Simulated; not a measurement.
# PbO8Cu6, r2SCAN: a self-consistent calculation at fixed positions

Program: an electronic-structure code (development build), plane waves with its own PAW datasets. The cell is strained, with displaced atoms. It was generated, and needn't be a real material.

## Input

Lengths are in Å, energies in eV and positions fractional. Keys for the starting density, mixing and convergence are left out.

```yaml
crystal:
  lattice:
    - [0.084285, 4.334862, 4.312533]
    - [4.343367, 0.173678, 4.223141]
    - [4.398518, 4.30062, 0.118527]
  atoms:
    - { symbol: Pb, position: [0.029702, 0.995703, 0.997628] }
    - { symbol: O, position: [0.748946, 0.251412, 0.271261] }
    - { symbol: O, position: [0.241935, 0.744983, 0.284541] }
    - { symbol: O, position: [0.272721, 0.766725, 0.740775] }
    - { symbol: O, position: [0.786609, 0.241983, 0.720107] }
    - { symbol: O, position: [0.256238, 0.245972, 0.741759] }
    - { symbol: O, position: [0.72365, 0.748995, 0.258925] }
    - { symbol: O, position: [0.25085, 0.255647, 0.273457] }
    - { symbol: O, position: [0.760423, 0.74293, 0.755213] }
    - { symbol: Cu, position: [0.486451, 0.00201, 0.035464] }
    - { symbol: Cu, position: [0.49025, 0.023315, 0.472169] }
    - { symbol: Cu, position: [0.993561, 0.520189, 0.488876] }
    - { symbol: Cu, position: [0.977162, 0.50357, 0.99756] }
    - { symbol: Cu, position: [0.503856, 0.509972, 0.017704] }
    - { symbol: Cu, position: [0.980209, 0.001519, 0.494994] }
kpoints:
  mp_grid: { grid: [4, 4, 4], shift: [0.0, 0.5, 0.0] }
magnetization:
  spin_polarized: false
scf:
  occupations: { method: fermi_dirac }
  lower_state_search: "off"
hamiltonian:
  pseudopotentials: { kind: paw }
  xc: r2scan
basis:
  ecutwfc: 500
```

## Result

- Free energy: -56242.7204 eV per cell, -3749.5147 eV per atom (its zero depends on the PAW datasets)
- Energy extrapolated to zero smearing: -56242.5724 eV per cell
- Valence electrons: 176
- k-points at the start of the run: 32
- Spin: not polarised

Electrons near each atom are the smooth valence density's integral over a sphere (radii in Å: Pb 1.40, O 0.95, Cu 1.40). The spheres may overlap, only waves up to 11 Å⁻¹ are summed, and the values aren't ionic charges.

| Atom | Electrons |
|---|---|
| Pb 1 | 12.43 |
| O 2 | 5.68 |
| O 3 | 5.69 |
| O 4 | 5.63 |
| O 5 | 5.61 |
| O 6 | 5.68 |
| O 7 | 5.62 |
| O 8 | 5.67 |
| O 9 | 5.66 |
| Cu 10 | 18.61 |
| Cu 11 | 19.03 |
| Cu 12 | 18.81 |
| Cu 13 | 18.66 |
| Cu 14 | 18.59 |
| Cu 15 | 18.93 |

Long-wave Fourier components of the smooth valence density, as the integral over the cell of the density times exp(-iG·r), in electrons:

| h k l | d, Å | Re | Im |
|---|---|---|---|
| 1 1 1 | 5.059 | 10.5 | -5.95 |
| 1 0 0 | 4.929 | 10.0 | 1.01 |
| 0 0 1 | 4.871 | 5.85 | -9.60 |
| 0 1 0 | 4.789 | 10.6 | 0.97 |
| 0 1 1 | 4.327 | -23.1 | 0.07 |
| 1 0 1 | 4.225 | -22.9 | 6.74 |
| 1 1 0 | 4.205 | -22.9 | -3.72 |
| 1 1 2 | 3.073 | -20.6 | -3.10 |
| 2 1 1 | 3.056 | -20.5 | -13.3 |
| 1 2 1 | 3.024 | -20.6 | 6.05 |
| 1 0 -1 | 3.007 | -21.4 | -8.26 |
| 1 -1 0 | 2.975 | -20.8 | -6.95 |
| 0 1 -1 | 2.910 | -21.1 | 5.30 |
| 1 2 2 | 2.637 | 4.91 | 11.2 |

This state isn't known to be the ground state.
